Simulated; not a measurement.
# V3Eu, r2SCAN: a self-consistent calculation at fixed positions

Program: an electronic-structure code (development build), plane waves with its own PAW datasets. The cell is a known structure type with other elements put in, at an estimated volume. It was generated, and needn't be a real material.

## Input

Lengths are in Å, energies in eV and positions fractional. Keys for the starting density, mixing and convergence are left out.

```yaml
crystal:
  lattice:
    - [4.26798824, 0.0, 0.0]
    - [0.0, 4.26798824, 0.0]
    - [0.0, 0.0, 4.26798824]
  atoms:
    - { symbol: V, position: [0.0, 0.5, 0.5] }
    - { symbol: V, position: [0.5, 0.0, 0.5] }
    - { symbol: V, position: [0.5, 0.5, 0.0] }
    - { symbol: Eu, position: [0.0, 0.0, 0.0] }
kpoints:
  mp_grid: { grid: [4, 4, 4], shift: [0.0, 0.0, 0.0] }
magnetization:
  spin_polarized: false
scf:
  occupations: { method: fermi_dirac }
  lower_state_search: standard
hamiltonian:
  pseudopotentials: { kind: paw }
  xc: r2scan
basis:
  ecutwfc: 500
```

## Result

- Free energy: -17520.8734 eV per cell, -4380.2184 eV per atom (its zero depends on the PAW datasets)
- Energy extrapolated to zero smearing: -17520.7220 eV per cell
- Valence electrons: 56
- k-points at the start of the run: 10
- Spin: not polarised

Electrons near each atom are the smooth valence density's integral over a sphere (radii in Å: V 1.40, Eu 1.40). The spheres may overlap, only waves up to 11 Å⁻¹ are summed, and the values aren't ionic charges.

| Atom | Electrons |
|---|---|
| V 1 | 11.90 |
| V 2 | 11.90 |
| V 3 | 11.90 |
| Eu 4 | 14.96 |

Long-wave Fourier components of the smooth valence density, as its integral over the cell times exp(-iG·r), in electrons:

| h k l | d, Å | Re | Im |
|---|---|---|---|
| 0 0 1 | 4.268 | 2.19 | 0.00 |
| 0 1 0 | 4.268 | 2.19 | 0.00 |
| 1 0 0 | 4.268 | 2.19 | 0.00 |
| 0 1 1 | 3.018 | 1.32 | 0.00 |
| 0 1 -1 | 3.018 | 1.32 | 0.00 |
| 1 0 1 | 3.018 | 1.32 | 0.00 |
| 1 0 -1 | 3.018 | 1.32 | 0.00 |
| 1 1 0 | 3.018 | 1.32 | 0.00 |
| 1 -1 0 | 3.018 | 1.32 | 0.00 |
| 1 1 1 | 2.464 | 28.8 | 0.00 |
| 1 1 -1 | 2.464 | 28.8 | 0.00 |
| 1 -1 1 | 2.464 | 28.8 | 0.00 |
| 1 -1 -1 | 2.464 | 28.8 | 0.00 |
| 0 0 2 | 2.134 | 24.6 | 0.00 |

This state isn't known to be the ground state.
